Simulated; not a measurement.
# SrAs2Cu4, PBE: a self-consistent calculation at fixed positions

Program: an electronic-structure code (development build), plane waves with its own PAW datasets. The cell is a slab in vacuum. It was generated, and needn't be a real material.

## Input

Lengths are in Å, energies in eV and positions fractional. Keys for the starting density, mixing and convergence are left out.

```yaml
crystal:
  lattice:
    - [4.149, 0.0, 0.0]
    - [2.214506, -3.646439, 0.0]
    - [0.0, 0.0, 24.06728719]
  atoms:
    - { symbol: Sr, position: [0.899361, 0.816477, 0.45304427] }
    - { symbol: As, position: [0.205186, 0.211147, 0.37303133] }
    - { symbol: As, position: [0.634812, 0.434206, 0.53999724] }
    - { symbol: Cu, position: [0.013117, 0.697566, 0.59248999] }
    - { symbol: Cu, position: [0.674563, 0.362271, 0.64410249] }
    - { symbol: Cu, position: [0.331703, 0.075596, 0.55766547] }
    - { symbol: Cu, position: [0.559747, 0.532144, 0.35589751] }
kpoints:
  mp_grid: { grid: [5, 5, 1], shift: [0.5, 0.0, 0.0] }
magnetization:
  spin_polarized: false
scf:
  occupations: { method: fermi_dirac }
hamiltonian:
  pseudopotentials: { kind: paw }
  xc: pbe
basis:
  ecutwfc: 420
efield:
  axis: 3
  dipole_correction: true
```

## Result

- Free energy: -39756.6305 eV per cell, -5679.5186 eV per atom (its zero depends on the PAW datasets)
- Energy extrapolated to zero smearing: -39756.5531 eV per cell
- Valence electrons: 116
- k-points at the start of the run: 13
- Spin: not polarised

Electrons near each atom are the smooth valence density's integral over a sphere (radii in Å: Sr 1.40, As 1.40, Cu 1.40). The spheres may overlap, only waves up to 11 Å⁻¹ are summed, and the values aren't ionic charges.

| Atom | Electrons |
|---|---|
| Sr 1 | 8.10 |
| As 2 | 14.15 |
| As 3 | 14.27 |
| Cu 4 | 18.52 |
| Cu 5 | 18.15 |
| Cu 6 | 18.71 |
| Cu 7 | 18.45 |

Long-wave Fourier components of the smooth valence density, as its integral over the cell times exp(-iG·r), in electrons:

| h k l | d, Å | Re | Im |
|---|---|---|---|
| 0 0 1 | 24.067 | -91.0 | 7.25 |
| 0 0 2 | 12.034 | 32.7 | -16.7 |
| 0 0 3 | 8.022 | 22.4 | 27.4 |
| 0 0 4 | 6.017 | -44.4 | -35.0 |
| 0 0 5 | 4.814 | 30.7 | 34.8 |
| 0 0 6 | 4.011 | -2.80 | -25.3 |
| 1 1 0 | 3.665 | 10.6 | -10.4 |
| 0 1 0 | 3.646 | -21.8 | -11.4 |
| 1 1 1 | 3.623 | -14.4 | 10.9 |
| 1 1 -1 | 3.623 | 6.55 | 1.33 |
| 0 1 1 | 3.605 | 13.7 | 7.89 |
| 0 1 -1 | 3.605 | 11.8 | 5.76 |
| 1 0 0 | 3.546 | -13.4 | 5.50 |
| 1 0 1 | 3.508 | -1.42 | 4.25 |

This state isn't known to be the ground state.
